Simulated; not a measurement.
# F6Mo2, BLYP with spin-orbit coupling: a self-consistent calculation at fixed positions

Program: an electronic-structure code (development build), plane waves with its own PAW datasets. The cell is strained, with displaced atoms. It was generated, and needn't be a real material.

## Input

Lengths are in Å, energies in eV and positions fractional. Keys for the starting density, mixing and convergence are left out.

```yaml
crystal:
  lattice:
    - [2.53705, -4.787422, -0.138889]
    - [2.411846, -1.946781, -4.310756]
    - [5.655985, -0.181065, 0.041478]
  atoms:
    - { symbol: F, position: [0.397071, 0.782522, 0.774704] }
    - { symbol: F, position: [0.126969, 0.34228, 0.76565] }
    - { symbol: F, position: [0.703704, 0.147142, 0.77329] }
    - { symbol: F, position: [0.623215, 0.245124, 0.226677] }
    - { symbol: F, position: [0.876178, 0.617508, 0.236966] }
    - { symbol: F, position: [0.270639, 0.890071, 0.240775] }
    - { symbol: Mo, position: [0.986534, 0.052688, 0.988394], spin: 2, spin_axis: [0.99946, -0.032, 0.00733] }
    - { symbol: Mo, position: [0.519638, 0.476524, 0.488999], spin: 2, spin_axis: [0.99946, -0.032, 0.00733] }
kpoints:
  mp_grid: { grid: [4, 4, 4], shift: [0.5, 0.0, 0.0] }
magnetization:
  noncollinear: true
  spin_orbit: true
scf:
  occupations: { method: fermi_dirac }
hamiltonian:
  pseudopotentials: { kind: paw_fr }
  xc: blyp
basis:
  ecutwfc: 420
```

## Result

- Free energy: -14805.0367 eV per cell, -1850.6296 eV per atom (its zero depends on the PAW datasets)
- Energy extrapolated to zero smearing: -14805.0253 eV per cell
- Valence electrons: 70
- k-points at the start of the run: 64
- Spin: spinor wavefunctions
- Total spin moment of the cell: about (0.0, -0.2, -0.1) μB

Electrons near each atom are the smooth valence density's integral over a sphere (radii in Å: F 0.96, Mo 1.40). The spheres may overlap, only waves up to 11 Å⁻¹ are summed, and the values aren't ionic charges. The spin moments are the program's own, under a smooth weight round each atom that overlaps its neighbours', so an atom can show some of a neighbour's spin and they needn't add up to the total.

| Atom | Electrons | Spin moment (x, y, z), μB |
|---|---|---|
| F 1 | 6.74 | 0.05, 0.04, -0.14 |
| F 2 | 6.85 | 0.07, 0.06, -0.21 |
| F 3 | 6.77 | -0.03, -0.05, 0.09 |
| F 4 | 6.89 | 0.05, 0.04, -0.15 |
| F 5 | 6.70 | -0.03, -0.04, 0.08 |
| F 6 | 6.72 | -0.01, -0.03, 0.04 |
| Mo 7 | 13.59 | 0.54, 0.53, -1.61 |
| Mo 8 | 12.65 | -0.55, -0.70, 1.57 |

Long-wave Fourier components of the smooth valence density, as the integral over the cell of the density times exp(-iG·r), in electrons:

| h k l | d, Å | Re | Im |
|---|---|---|---|
| 0 0 1 | 4.753 | 4.37 | -0.07 |
| 1 1 1 | 4.464 | 1.33 | -3.63 |
| 0 1 0 | 4.263 | 1.58 | -6.68 |
| 1 0 0 | 4.256 | -3.18 | 2.32 |
| 1 1 0 | 3.979 | 20.2 | -4.87 |
| 1 0 1 | 3.853 | 22.1 | -0.18 |
| 0 1 1 | 3.671 | 23.6 | 0.23 |
| 0 1 -1 | 2.835 | 8.98 | -3.84 |
| 1 1 2 | 2.820 | 14.2 | 2.99 |
| 1 0 -1 | 2.756 | 9.17 | 0.47 |
| 2 1 1 | 2.706 | -2.47 | -0.66 |
| 1 2 1 | 2.644 | 1.22 | -2.51 |
| 1 -1 0 | 2.521 | -2.79 | -1.05 |
| 1 1 -1 | 2.464 | -0.43 | -0.79 |

This state isn't known to be the ground state.
